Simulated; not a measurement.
# Pb2Ag2Br2O, a composed functional: a self-consistent calculation at fixed positions

Program: an electronic-structure code (development build), plane waves with its own PAW datasets. The cell is a crystal's, with a point defect. It was generated, and needn't be a real material.

## Input

Lengths are in Å, energies in eV and positions fractional. Keys for the starting density, mixing and convergence are left out.

```yaml
crystal:
  lattice:
    - [3.98586, -0.101779, -0.004369]
    - [-0.101779, 4.010962, -0.039381]
    - [-0.012149, -0.109508, 11.33157]
  atoms:
    - { symbol: Pb, position: [0.282819, 0.237316, 0.896478] }
    - { symbol: Pb, position: [0.768018, 0.760324, 0.107371] }
    - { symbol: Ag, position: [0.234034, 0.220384, 0.34953] }
    - { symbol: Ag, position: [0.752358, 0.746737, 0.647824] }
    - { symbol: Br, position: [0.248268, 0.270597, 0.595041] }
    - { symbol: Br, position: [0.755707, 0.737492, 0.403223] }
    - { symbol: O, position: [0.264935, 0.733582, 0.995674] }
kpoints:
  mp_grid: { grid: [5, 5, 2], shift: [0.5, 0.0, 0.5] }
magnetization:
  spin_polarized: false
scf:
  occupations: { method: fermi_dirac }
  lower_state_search: "off"
hamiltonian:
  pseudopotentials: { kind: paw }
  xc: { exchange: { b88: 0.12, rpw86: 0.88 }, correlation: pbesol }
basis:
  ecutwfc: 420
```

## Result

- Free energy: -45505.5229 eV per cell, -6500.7890 eV per atom (its zero depends on the PAW datasets)
- Energy extrapolated to zero smearing: -45505.4809 eV per cell
- Valence electrons: 86
- k-points at the start of the run: 25
- Spin: not polarised

Electrons near each atom are the smooth valence density's integral over a sphere (radii in Å: Pb 1.40, Ag 1.40, Br 1.40, O 0.95). The spheres may overlap, only waves up to 11 Å⁻¹ are summed, and the values aren't ionic charges.

| Atom | Electrons |
|---|---|
| Pb 1 | 11.93 |
| Pb 2 | 11.89 |
| Ag 3 | 17.89 |
| Ag 4 | 17.88 |
| Br 5 | 6.09 |
| Br 6 | 6.09 |
| O 7 | 5.62 |

Long-wave Fourier components of the smooth valence density, as its integral over the cell times exp(-iG·r), in electrons:

| h k l | d, Å | Re | Im |
|---|---|---|---|
| 0 0 1 | 11.330 | -5.86 | -0.32 |
| 0 0 2 | 5.665 | 5.00 | 0.07 |
| 0 1 0 | 4.006 | 2.42 | 5.29 |
| 1 0 0 | 3.982 | 0.58 | -4.80 |
| 0 1 -1 | 3.801 | 7.38 | 6.98 |
| 0 0 3 | 3.777 | 27.0 | 1.42 |
| 1 0 -1 | 3.760 | 5.29 | -2.35 |
| 0 1 1 | 3.754 | -7.76 | 2.04 |
| 1 0 1 | 3.753 | -9.82 | -8.03 |
| 0 1 -2 | 3.302 | -36.0 | 1.77 |
| 1 0 -2 | 3.262 | -36.1 | -3.38 |
| 1 0 2 | 3.253 | 33.9 | -6.06 |
| 0 1 2 | 3.241 | 33.3 | 7.49 |
| 1 -1 0 | 2.899 | 39.6 | -2.93 |

This state isn't known to be the ground state.
